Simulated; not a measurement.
# Bi6Cl2O8, LDA: a self-consistent calculation at fixed positions

Program: an electronic-structure code (development build), plane waves with its own PAW datasets. The cell matches entry 8101670 of the Crystallography Open Database, at 0.977 times its volume per atom.

## Input

Lengths are in Å, energies in eV and positions fractional. Keys for the starting density, mixing and convergence are left out.

```yaml
crystal:
  lattice:
    - [-3.07065285, 2.80202084, 9.21162118]
    - [2.58082016, -2.80202084, 9.21162118]
    - [3.07065285, 2.80202084, -9.21162118]
  atoms:
    - { symbol: Bi, position: [0.7075, 0.25, 0.9575] }
    - { symbol: Bi, position: [0.2925, 0.75, 0.0425] }
    - { symbol: Bi, position: [0.35443, 0.36002, 0.42123] }
    - { symbol: Bi, position: [0.06121, 0.13998, 0.49441] }
    - { symbol: Bi, position: [0.64557, 0.63998, 0.57877] }
    - { symbol: Bi, position: [0.93879, 0.86002, 0.50559] }
    - { symbol: Cl, position: [0.5, 0.0, 0.0] }
    - { symbol: Cl, position: [0.0, 0.5, 0.0] }
    - { symbol: O, position: [0.1312, 0.5788, 0.5238] }
    - { symbol: O, position: [0.945, 0.9212, 0.0524] }
    - { symbol: O, position: [0.8688, 0.4212, 0.4762] }
    - { symbol: O, position: [0.055, 0.0788, 0.9476] }
    - { symbol: O, position: [0.6314, 0.6508, 0.152] }
    - { symbol: O, position: [0.5012, 0.8492, 0.4806] }
    - { symbol: O, position: [0.3686, 0.3492, 0.848] }
    - { symbol: O, position: [0.4988, 0.1508, 0.5194] }
kpoints:
  mp_grid: { grid: [4, 4, 5], shift: [0.0, 0.5, 0.5] }
magnetization:
  spin_polarized: false
scf:
  occupations: { method: fermi_dirac }
  lower_state_search: "off"
hamiltonian:
  pseudopotentials: { kind: paw }
  xc: lda
basis:
  ecutwfc: 420
```

## Result

- Free energy: -79044.9291 eV per cell, -4940.3081 eV per atom (its zero depends on the PAW datasets)
- Energy extrapolated to zero smearing: -79044.9291 eV per cell
- Valence electrons: 152
- k-points at the start of the run: 40
- Spin: not polarised

Electrons near each atom are the smooth valence density's integral over a sphere (radii in Å: Bi 1.40, Cl 1.28, O 0.95). The spheres may overlap, only waves up to 11 Å⁻¹ are summed, and the values aren't ionic charges.

| Atom | Electrons |
|---|---|
| Bi 1 | 12.72 |
| Bi 2 | 12.72 |
| Bi 3 | 12.93 |
| Bi 4 | 12.93 |
| Bi 5 | 12.93 |
| Bi 6 | 12.93 |
| Cl 7 | 6.15 |
| Cl 8 | 6.15 |
| O 9 | 5.66 |
| O 10 | 5.66 |
| O 11 | 5.66 |
| O 12 | 5.66 |
| O 13 | 5.68 |
| O 14 | 5.68 |
| O 15 | 5.68 |
| O 16 | 5.68 |

Long-wave Fourier components of the smooth valence density, as its integral over the cell times exp(-iG·r), in electrons:

| h k l | d, Å | Re | Im |
|---|---|---|---|
| 1 1 -1 | 9.212 | 24.8 | 0.00 |
| 0 1 -1 | 5.362 | 0.63 | 0.00 |
| 1 0 0 | 5.362 | 0.63 | 0.00 |
| 2 2 -2 | 4.606 | -21.1 | 0.00 |
| 1 2 -2 | 4.139 | -25.3 | 0.00 |
| 2 1 -1 | 4.139 | -25.3 | 0.00 |
| 1 -1 0 | 3.979 | 13.3 | 0.00 |
| 0 0 1 | 3.979 | -13.3 | 0.00 |
| 2 0 -1 | 3.678 | -24.5 | 0.00 |
| 1 1 -2 | 3.678 | 24.5 | 0.00 |
| 0 2 -1 | 3.628 | -7.17 | 0.00 |
| 1 1 0 | 3.628 | 7.17 | 0.00 |
| 2 3 -3 | 3.079 | -14.7 | 0.00 |
| 3 2 -2 | 3.079 | -14.7 | 0.00 |

This state isn't known to be the ground state.
